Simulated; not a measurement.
# Cu6Hg4, PBE: a self-consistent calculation at fixed positions

Program: an electronic-structure code (development build), plane waves with its own PAW datasets. The cell is a known structure type with other elements put in, then strained and with its atoms displaced. It was generated, and needn't be a real material.

## Input

Lengths are in Å, energies in eV and positions fractional. Keys for the starting density, mixing and convergence are left out.

```yaml
crystal:
  lattice:
    - [6.738297, 0.084106, 0.002578]
    - [0.084106, 6.61038, 0.06709]
    - [0.001675, 0.043589, 4.186015]
  atoms:
    - { symbol: Cu, position: [0.006398, 0.989141, 0.008465] }
    - { symbol: Cu, position: [0.499903, 0.482575, 0.010266] }
    - { symbol: Cu, position: [0.361652, 0.828458, 0.273692] }
    - { symbol: Cu, position: [0.844894, 0.664477, 0.709444] }
    - { symbol: Cu, position: [0.658303, 0.151753, 0.247979] }
    - { symbol: Cu, position: [0.153779, 0.338894, 0.751336] }
    - { symbol: Hg, position: [0.224082, 0.724592, 0.729175] }
    - { symbol: Hg, position: [0.717723, 0.766424, 0.269241] }
    - { symbol: Hg, position: [0.783066, 0.273389, 0.781782] }
    - { symbol: Hg, position: [0.274557, 0.220489, 0.279651] }
kpoints:
  mp_grid: { grid: [3, 3, 4], shift: [0.0, 0.5, 0.0] }
magnetization:
  spin_polarized: false
scf:
  occupations: { method: fermi_dirac }
  lower_state_search: "off"
hamiltonian:
  pseudopotentials: { kind: paw }
  xc: pbe
basis:
  ecutwfc: 420
```

## Result

- Free energy: -94997.9602 eV per cell, -9499.7960 eV per atom (its zero depends on the PAW datasets)
- Energy extrapolated to zero smearing: -94997.9121 eV per cell
- Valence electrons: 194
- k-points at the start of the run: 19
- Spin: not polarised

Electrons near each atom are the smooth valence density's integral over a sphere (radii in Å: Cu 1.40, Hg 1.40). The spheres may overlap, only waves up to 11 Å⁻¹ are summed, and the values aren't ionic charges.

| Atom | Electrons |
|---|---|
| Cu 1 | 18.47 |
| Cu 2 | 18.52 |
| Cu 3 | 18.86 |
| Cu 4 | 18.95 |
| Cu 5 | 18.78 |
| Cu 6 | 18.77 |
| Hg 7 | 18.88 |
| Hg 8 | 18.99 |
| Hg 9 | 18.87 |
| Hg 10 | 18.85 |

Long-wave Fourier components of the smooth valence density, as its integral over the cell times exp(-iG·r), in electrons:

| h k l | d, Å | Re | Im |
|---|---|---|---|
| 1 0 0 | 6.737 | -0.85 | 0.38 |
| 0 1 0 | 6.608 | -0.07 | 0.80 |
| 1 1 0 | 4.778 | 10.6 | -0.08 |
| 1 -1 0 | 4.659 | 12.3 | 1.14 |
| 0 0 1 | 4.185 | 22.7 | -2.33 |
| 0 1 1 | 3.569 | 1.52 | -50.4 |
| 1 0 1 | 3.556 | 2.15 | 49.3 |
| 1 0 -1 | 3.554 | -1.63 | -42.5 |
| 0 1 -1 | 3.503 | -0.96 | 30.0 |
| 2 0 0 | 3.368 | -40.1 | -0.29 |
| 0 2 0 | 3.304 | -48.7 | 1.54 |
| 1 1 1 | 3.172 | 36.1 | 10.8 |
| 1 -1 -1 | 3.136 | 23.4 | 10.5 |
| 1 1 -1 | 3.125 | 38.3 | -4.73 |

This state isn't known to be the ground state.
